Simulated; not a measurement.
# H7Sr4, a composed functional: a self-consistent calculation at fixed positions

Program: an electronic-structure code (development build), plane waves with its own PAW datasets. The cell is a crystal's, with a point defect. It was generated, and needn't be a real material.

## Input

Lengths are in Å, energies in eV and positions fractional. Keys for the starting density, mixing and convergence are left out.

```yaml
crystal:
  lattice:
    - [6.458809, -0.057545, 0.001845]
    - [-0.035313, 4.151346, 0.091181]
    - [0.002135, 0.171906, 7.427769]
  atoms:
    - { symbol: H, position: [0.001622, 0.274385, 0.180576] }
    - { symbol: H, position: [0.536979, 0.231306, 0.3438] }
    - { symbol: H, position: [0.93755, 0.757951, 0.831728] }
    - { symbol: Sr, position: [0.277461, 0.218209, 0.861054] }
    - { symbol: Sr, position: [0.220719, 0.797116, 0.369434] }
    - { symbol: Sr, position: [0.758179, 0.256148, 0.600518] }
    - { symbol: Sr, position: [0.722009, 0.711363, 0.108477] }
    - { symbol: H, position: [0.646149, 0.227503, 0.894249] }
    - { symbol: H, position: [0.855091, 0.700959, 0.409865] }
    - { symbol: H, position: [0.137632, 0.287837, 0.576419] }
    - { symbol: H, position: [0.331168, 0.748031, 0.113803] }
kpoints:
  mp_grid: { grid: [3, 4, 3], shift: [0.5, 0.0, 0.0] }
magnetization:
  spin_polarized: false
scf:
  occupations: { method: cold, width: 0.1109 }
  lower_state_search: "off"
hamiltonian:
  pseudopotentials: { kind: paw }
  xc: { exchange: rpw86, correlation: lda }
basis:
  ecutwfc: 420
```

## Result

- Free energy: -14622.1818 eV per cell, -1329.2893 eV per atom (its zero depends on the PAW datasets)
- Energy extrapolated to zero smearing: -14622.1798 eV per cell
- Valence electrons: 47
- k-points at the start of the run: 19
- Spin: not polarised

Electrons near each atom are the smooth valence density's integral over a sphere (radii in Å: H 0.66, Sr 1.40). The spheres may overlap, only waves up to 11 Å⁻¹ are summed, and the values aren't ionic charges.

| Atom | Electrons |
|---|---|
| H 1 | 0.65 |
| H 2 | 0.67 |
| H 3 | 0.65 |
| Sr 4 | 8.00 |
| Sr 5 | 8.04 |
| Sr 6 | 8.03 |
| Sr 7 | 7.99 |
| H 8 | 0.71 |
| H 9 | 0.71 |
| H 10 | 0.70 |
| H 11 | 0.72 |

Long-wave Fourier components of the smooth valence density, as the integral over the cell of the density times exp(-iG·r), in electrons:

| h k l | d, Å | Re | Im |
|---|---|---|---|
| 0 0 1 | 7.422 | -0.45 | -1.04 |
| 1 0 0 | 6.458 | 0.27 | 0.74 |
| 1 0 1 | 4.875 | -3.42 | -0.26 |
| 1 0 -1 | 4.869 | -3.43 | 0.28 |
| 0 1 0 | 4.148 | 0.94 | -1.24 |
| 0 0 2 | 3.711 | 1.41 | 1.31 |
| 0 1 1 | 3.692 | 13.9 | 2.83 |
| 0 1 -1 | 3.553 | -15.1 | 1.57 |
| 1 -1 0 | 3.518 | -0.42 | -5.61 |
| 1 1 0 | 3.462 | -0.17 | -2.45 |
| 2 0 0 | 3.229 | -17.9 | -1.22 |
| 1 -1 -1 | 3.226 | 12.1 | -0.90 |
| 1 0 2 | 3.219 | 15.9 | 3.28 |
| 1 0 -2 | 3.216 | -16.4 | 3.59 |

This state isn't known to be the ground state.
